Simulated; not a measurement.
# Ir2LiO6Ni2, PBE +U: a self-consistent calculation at fixed positions

Program: an electronic-structure code (development build), plane waves with its own PAW datasets. The cell is a crystal's, with a point defect. It was generated, and needn't be a real material.

## Input

Lengths are in Å, energies in eV and positions fractional. Keys for the starting density, mixing and convergence are left out.

```yaml
crystal:
  lattice:
    - [2.495263, 4.170492, 0.02266]
    - [2.496361, -4.171126, 0.103802]
    - [1.549636, 0.055199, -5.869027]
  atoms:
    - { symbol: Ir, position: [0.336341, 0.672491, 0.015506], spin: 1.0 }
    - { symbol: Ir, position: [0.653006, 0.336614, 0.985098], spin: 1.0 }
    - { symbol: Li, position: [0.017267, 0.980449, 0.971112] }
    - { symbol: O, position: [0.350151, 0.416956, 0.855164] }
    - { symbol: O, position: [0.573902, 0.578327, 0.19816] }
    - { symbol: O, position: [0.753955, 0.085035, 0.836912] }
    - { symbol: O, position: [0.923278, 0.275201, 0.155534] }
    - { symbol: O, position: [0.274761, 0.949117, 0.164905] }
    - { symbol: O, position: [0.011295, 0.715674, 0.870613] }
    - { symbol: Ni, position: [0.777604, 0.149426, 0.469874], spin: 2.0 }
    - { symbol: Ni, position: [0.4824, 0.451433, 0.487734], spin: 2.0 }
kpoints:
  mp_grid: { grid: [4, 4, 3], shift: [0.5, 0.0, 0.5] }
magnetization:
  spin_polarized: true
scf:
  occupations: { method: fermi_dirac }
  lower_state_search: "off"
hamiltonian:
  pseudopotentials: { kind: paw }
  xc: pbe
  hubbard:
    projectors: all-electron-ortho-atomic
    sites: [{ species: Ir, l: d, u_eff: 1.59 }]
total_charge: -1
basis:
  ecutwfc: 420
```

## Result

- Free energy: -39131.2262 eV per cell, -3557.3842 eV per atom (its zero depends on the PAW datasets)
- Energy extrapolated to zero smearing: -39131.0872 eV per cell
- Valence electrons: 110
- k-points at the start of the run: 24
- Spin: collinear
- Total spin moment of the cell: about 1.8 μB

Electrons near each atom are the smooth valence density's integral over a sphere (radii in Å: Ir 1.40, Li 1.40, O 0.95, Ni 1.38). The spheres may overlap, only waves up to 11 Å⁻¹ are summed, and the values aren't ionic charges. The spin moments are the program's own, from other spheres that don't overlap.

| Atom | Electrons | Spin moment, μB |
|---|---|---|
| Ir 1 | 17.88 | 0.12 |
| Ir 2 | 17.79 | 0.04 |
| Li 3 | 6.32 | 0.00 |
| O 4 | 6.09 | 0.04 |
| O 5 | 5.96 | 0.06 |
| O 6 | 5.85 | 0.01 |
| O 7 | 5.87 | 0.02 |
| O 8 | 5.88 | 0.05 |
| O 9 | 5.97 | 0.01 |
| Ni 10 | 17.52 | 0.67 |
| Ni 11 | 17.87 | 0.61 |

Long-wave Fourier components of the smooth valence density, as its integral over the cell times exp(-iG·r), in electrons:

| h k l | d, Å | Re | Im |
|---|---|---|---|
| 0 0 1 | 5.906 | 16.4 | -5.46 |
| 0 1 0 | 4.207 | -17.2 | -17.5 |
| 1 0 0 | 4.189 | -22.5 | 12.9 |
| 1 -1 0 | 4.170 | -4.45 | 8.03 |
| 1 0 1 | 3.813 | 3.64 | -10.4 |
| 0 1 1 | 3.783 | -5.13 | 16.1 |
| 1 -1 1 | 3.438 | -11.4 | -6.79 |
| 1 -1 -1 | 3.376 | -14.3 | -9.68 |
| 0 1 -1 | 3.155 | -2.74 | 15.1 |
| 1 0 -1 | 3.123 | 4.57 | -16.4 |
| 0 0 2 | 2.953 | 36.0 | 9.73 |
| 1 0 2 | 2.692 | -24.2 | 9.32 |
| 0 1 2 | 2.667 | -5.68 | -12.8 |
| 1 1 1 | 2.455 | -18.2 | -12.9 |

This state isn't known to be the ground state.
